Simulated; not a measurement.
# Bi, r2SCAN: a self-consistent calculation at fixed positions

Program: an electronic-structure code (development build), plane waves with its own PAW datasets. The system is an isolated atom, molecule or cluster in a periodic box.

## Input

Lengths are in Å, energies in eV and positions fractional. Keys for the starting density, mixing and convergence are left out.

```yaml
crystal:
  lattice:
    - [8.434741, 0.0, 0.0]
    - [0.0, 8.434741, 0.0]
    - [0.0, 0.0, 8.434741]
  atoms:
    - { symbol: Bi, position: [0.5, 0.5, 0.5], spin: 2.0 }
kpoints:
  mp_grid: { grid: [1, 1, 1], shift: [0.0, 0.0, 0.0] }
magnetization:
  spin_polarized: true
scf:
  occupations: { method: fermi_dirac }
hamiltonian:
  pseudopotentials: { kind: paw }
  xc: r2scan
basis:
  ecutwfc: 500
total_charge: 1
```

## Result

- Free energy: -12403.1357 eV per cell, -12403.1357 eV per atom (its zero depends on the PAW datasets)
- Energy extrapolated to zero smearing: -12403.0402 eV per cell
- Valence electrons: 14
- k-points at the start of the run: 1
- Spin: collinear
- Total spin moment of the cell: about -2.0 μB

Electrons near each atom are the smooth valence density's integral over a sphere (radii in Å: Bi 1.40). The spheres may overlap, only waves up to 11 Å⁻¹ are summed, and the values aren't ionic charges. The spin moments are the program's own, from other spheres that don't overlap.

| Atom | Electrons | Spin moment, μB |
|---|---|---|
| Bi 1 | 12.44 | -2.00 |

Long-wave Fourier components of the smooth valence density, as its integral over the cell times exp(-iG·r), in electrons:

| h k l | d, Å | Re | Im |
|---|---|---|---|
| 0 0 1 | 8.435 | -12.9 | 0.00 |
| 0 1 0 | 8.435 | -12.9 | 0.00 |
| 1 0 0 | 8.435 | -12.9 | 0.00 |
| 0 1 1 | 5.964 | 11.9 | 0.00 |
| 0 1 -1 | 5.964 | 11.9 | 0.00 |
| 1 0 1 | 5.964 | 11.9 | 0.00 |
| 1 0 -1 | 5.964 | 11.9 | 0.00 |
| 1 1 0 | 5.964 | 11.9 | 0.00 |
| 1 -1 0 | 5.964 | 11.9 | 0.00 |
| 1 1 1 | 4.870 | -11.1 | 0.00 |
| 1 1 -1 | 4.870 | -11.1 | 0.00 |
| 1 -1 1 | 4.870 | -11.1 | 0.00 |
| 1 -1 -1 | 4.870 | -11.1 | 0.00 |
| 0 0 2 | 4.217 | 10.3 | 0.00 |

This state isn't known to be the ground state.
